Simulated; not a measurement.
# Co2B2Nd, PBE: a self-consistent calculation at fixed positions

Program: an electronic-structure code (development build), plane waves with its own PAW datasets. The cell is strained, with displaced atoms. It was generated, and needn't be a real material.

## Input

Lengths are in Å, energies in eV and positions fractional. Keys for the starting density, mixing and convergence are left out.

```yaml
crystal:
  lattice:
    - [0.009942, 3.529511, 0.031034]
    - [3.470498, 0.009942, 0.003639]
    - [1.735275, 1.72755, -4.735107]
  atoms:
    - { symbol: Co, position: [0.798796, 0.265387, 0.525949] }
    - { symbol: Co, position: [0.234596, 0.715815, 0.514865] }
    - { symbol: B, position: [0.372352, 0.36243, 0.238934] }
    - { symbol: B, position: [0.574224, 0.629319, 0.78497] }
    - { symbol: Nd, position: [0.947949, 0.040226, 0.006727] }
kpoints:
  mp_grid: { grid: [5, 6, 4], shift: [0.0, 0.5, 0.0] }
magnetization:
  spin_polarized: false
scf:
  occupations: { method: fermi_dirac }
  lower_state_search: "off"
hamiltonian:
  pseudopotentials: { kind: paw }
  xc: pbe
basis:
  ecutwfc: 420
```

## Result

- Free energy: -17894.7582 eV per cell, -3578.9516 eV per atom (its zero depends on the PAW datasets)
- Energy extrapolated to zero smearing: -17894.5086 eV per cell
- Valence electrons: 54
- k-points at the start of the run: 60
- Spin: not polarised

Electrons near each atom are the smooth valence density's integral over a sphere (radii in Å: Co 1.39, B 1.15, Nd 1.40). The spheres may overlap, only waves up to 11 Å⁻¹ are summed, and the values aren't ionic charges.

| Atom | Electrons |
|---|---|
| Co 1 | 17.32 |
| Co 2 | 17.29 |
| B 3 | 2.85 |
| B 4 | 2.88 |
| Nd 5 | 11.84 |

Long-wave Fourier components of the smooth valence density, as its integral over the cell times exp(-iG·r), in electrons:

| h k l | d, Å | Re | Im |
|---|---|---|---|
| 0 0 1 | 4.752 | -18.9 | 3.36 |
| 1 0 0 | 3.328 | 9.76 | 1.41 |
| 1 0 1 | 3.289 | -1.21 | 3.31 |
| 0 1 0 | 3.262 | 0.87 | -2.15 |
| 0 1 1 | 3.258 | 9.31 | -2.36 |
| 1 1 1 | 2.482 | -13.7 | 4.03 |
| 1 -1 0 | 2.467 | -16.3 | 6.58 |
| 1 0 -1 | 2.378 | 1.34 | 1.76 |
| 0 0 2 | 2.376 | 23.8 | -5.65 |
| 0 1 -1 | 2.342 | 7.90 | -0.33 |
| 0 1 2 | 2.337 | 0.05 | -0.59 |
| 1 0 2 | 2.337 | 10.6 | -0.97 |
| 1 1 0 | 2.212 | 23.4 | -0.58 |
| 1 -1 -1 | 2.200 | 24.2 | 1.56 |

This state isn't known to be the ground state.
